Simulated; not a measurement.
# Tb2Se2, r2SCAN +U with spin-orbit coupling: a self-consistent calculation at fixed positions

Program: an electronic-structure code (development build), plane waves with its own PAW datasets. The cell matches entry 9008739 of the Crystallography Open Database, at 1.048 times its volume per atom.

## Input

Lengths are in Å, energies in eV and positions fractional. Keys for the starting density, mixing and convergence are left out.

```yaml
crystal:
  lattice:
    - [0.0, 2.915751, 2.915751]
    - [2.915751, 0.0, 2.915751]
    - [5.831502, 5.831502, 0.0]
  atoms:
    - { symbol: Tb, position: [0.0, 0.0, 0.0], spin: 6, spin_axis: [0.70711, 0.70711, 0.0] }
    - { symbol: Tb, position: [0.0, 0.0, 0.5], spin: -6, spin_axis: [0.70711, 0.70711, 0.0] }
    - { symbol: Se, position: [0.5, 0.5, 0.25] }
    - { symbol: Se, position: [0.5, 0.5, 0.75] }
kpoints:
  mp_grid: { grid: [5, 5, 3], shift: [0.0, 0.0, 0.0] }
magnetization:
  noncollinear: true
  spin_orbit: true
scf:
  occupations: { method: fermi_dirac }
hamiltonian:
  pseudopotentials: { kind: paw_fr }
  xc: r2scan
  hubbard:
    sites: [{ species: Tb, l: f, u_eff: 2.27 }]
    projectors: all-electron-ortho-atomic
basis:
  ecutwfc: 500
```

## Result

- Free energy: -30832.2035 eV per cell, -7708.0509 eV per atom (its zero depends on the PAW datasets)
- Energy extrapolated to zero smearing: -30832.1501 eV per cell
- Valence electrons: 70
- k-points at the start of the run: 24
- Spin: spinor wavefunctions
- Total spin moment of the cell: about (0.0, 0.0, 0.0) μB

Electrons near each atom are the smooth valence density's integral over a sphere (radii in Å: Tb 1.40, Se 1.40). The spheres may overlap, only waves up to 11 Å⁻¹ are summed, and the values aren't ionic charges. The spin moments are the program's own, under a smooth weight round each atom that overlaps its neighbours', so an atom can show some of a neighbour's spin and they needn't add up to the total.

| Atom | Electrons | Spin moment (x, y, z), μB |
|---|---|---|
| Tb 1 | 16.76 | 4.06, 4.06, 0.00 |
| Tb 2 | 16.76 | -4.06, -4.06, 0.00 |
| Se 3 | 15.28 | 0.00, 0.00, 0.00 |
| Se 4 | 15.28 | 0.00, 0.00, 0.00 |

Eigenvalues of the Hubbard occupation matrices (spin and orbital together):

- Tb 1 4f: 0.00 0.01 0.01 0.02 0.02 0.11 0.99 0.99 1.00 1.00 1.00 1.00 1.00 1.00
- Tb 2 4f: 0.00 0.01 0.01 0.02 0.02 0.11 0.99 0.99 1.00 1.00 1.00 1.00 1.00 1.00

Long-wave Fourier components of the smooth valence density, as its integral over the cell times exp(-iG·r), in electrons:

| h k l | d, Å | Re | Im |
|---|---|---|---|
| 0 0 2 | 3.367 | 1.52 | 0.00 |
| 0 1 0 | 3.367 | 1.50 | 0.00 |
| 1 0 0 | 3.367 | 1.50 | 0.00 |
| 1 1 2 | 3.367 | 1.50 | 0.00 |
| 0 1 2 | 2.916 | 43.9 | 0.00 |
| 1 0 2 | 2.916 | 43.9 | 0.00 |
| 1 1 0 | 2.916 | 43.9 | 0.00 |
| 0 1 -2 | 2.062 | 31.9 | 0.00 |
| 1 0 -2 | 2.062 | 31.9 | 0.00 |
| 1 1 4 | 2.062 | 31.8 | 0.00 |
| 1 2 2 | 2.062 | 31.9 | 0.00 |
| 1 -1 0 | 2.062 | 31.8 | 0.00 |
| 2 1 2 | 2.062 | 31.9 | 0.00 |
| 0 1 4 | 1.758 | -0.85 | 0.00 |

This state isn't known to be the ground state. An open f shell has many self-consistent states, and a run often ends in a higher one.
